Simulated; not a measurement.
# S2Si2Sm, a composed functional: a self-consistent calculation at fixed positions

Program: an electronic-structure code (development build), plane waves with its own PAW datasets. The cell is a known structure type with other elements put in, then strained and with its atoms displaced. It was generated, and needn't be a real material.

## Input

Lengths are in Å, energies in eV and positions fractional. Keys for the starting density, mixing and convergence are left out.

```yaml
crystal:
  lattice:
    - [0.025755, 4.321282, -0.00011]
    - [4.273768, 0.025755, 0.000145]
    - [2.149583, 2.173654, -5.293235]
  atoms:
    - { symbol: S, position: [0.750023, 0.254325, 0.508326] }
    - { symbol: S, position: [0.262476, 0.712871, 0.526172] }
    - { symbol: Si, position: [0.369916, 0.347251, 0.25642] }
    - { symbol: Si, position: [0.644938, 0.624755, 0.773369] }
    - { symbol: Sm, position: [0.997329, 0.047749, 0.960973] }
kpoints:
  mp_grid: { grid: [5, 5, 4], shift: [0.5, 0.5, 0.5] }
magnetization:
  spin_polarized: false
scf:
  occupations: { method: fermi_dirac, width: 0.0428 }
  lower_state_search: standard
hamiltonian:
  pseudopotentials: { kind: paw }
  xc: { exchange: r2scan, correlation: pbe }
basis:
  ecutwfc: 500
```

## Result

- Free energy: -11342.1956 eV per cell, -2268.4391 eV per atom (its zero depends on the PAW datasets)
- Energy extrapolated to zero smearing: -11342.1804 eV per cell
- Valence electrons: 36
- k-points at the start of the run: 50
- Spin: not polarised

Electrons near each atom are the smooth valence density's integral over a sphere (radii in Å: S 1.32, Si 1.40, Sm 1.40). The spheres may overlap, only waves up to 11 Å⁻¹ are summed, and the values aren't ionic charges.

| Atom | Electrons |
|---|---|
| S 1 | 5.40 |
| S 2 | 5.41 |
| Si 3 | 3.13 |
| Si 4 | 3.24 |
| Sm 5 | 13.67 |

Long-wave Fourier components of the smooth valence density, as its integral over the cell times exp(-iG·r), in electrons:

| h k l | d, Å | Re | Im |
|---|---|---|---|
| 0 0 1 | 5.293 | 3.48 | 4.08 |
| 1 0 1 | 4.001 | 8.13 | 3.20 |
| 1 0 0 | 4.001 | 8.03 | 0.33 |
| 0 1 0 | 3.963 | 6.90 | -3.55 |
| 0 1 1 | 3.963 | 8.31 | -0.60 |
| 1 1 1 | 3.057 | 5.43 | -0.22 |
| 1 -1 0 | 3.021 | 5.07 | 3.19 |
| 1 0 2 | 2.733 | 6.87 | 3.88 |
| 1 0 -1 | 2.733 | 8.57 | -1.77 |
| 0 1 -1 | 2.721 | 8.47 | -3.73 |
| 0 1 2 | 2.721 | 8.32 | 1.45 |
| 1 1 0 | 2.647 | 11.3 | -1.90 |
| 1 1 2 | 2.647 | 12.0 | 0.88 |
| 0 0 2 | 2.647 | 9.64 | 3.02 |

This state isn't known to be the ground state.
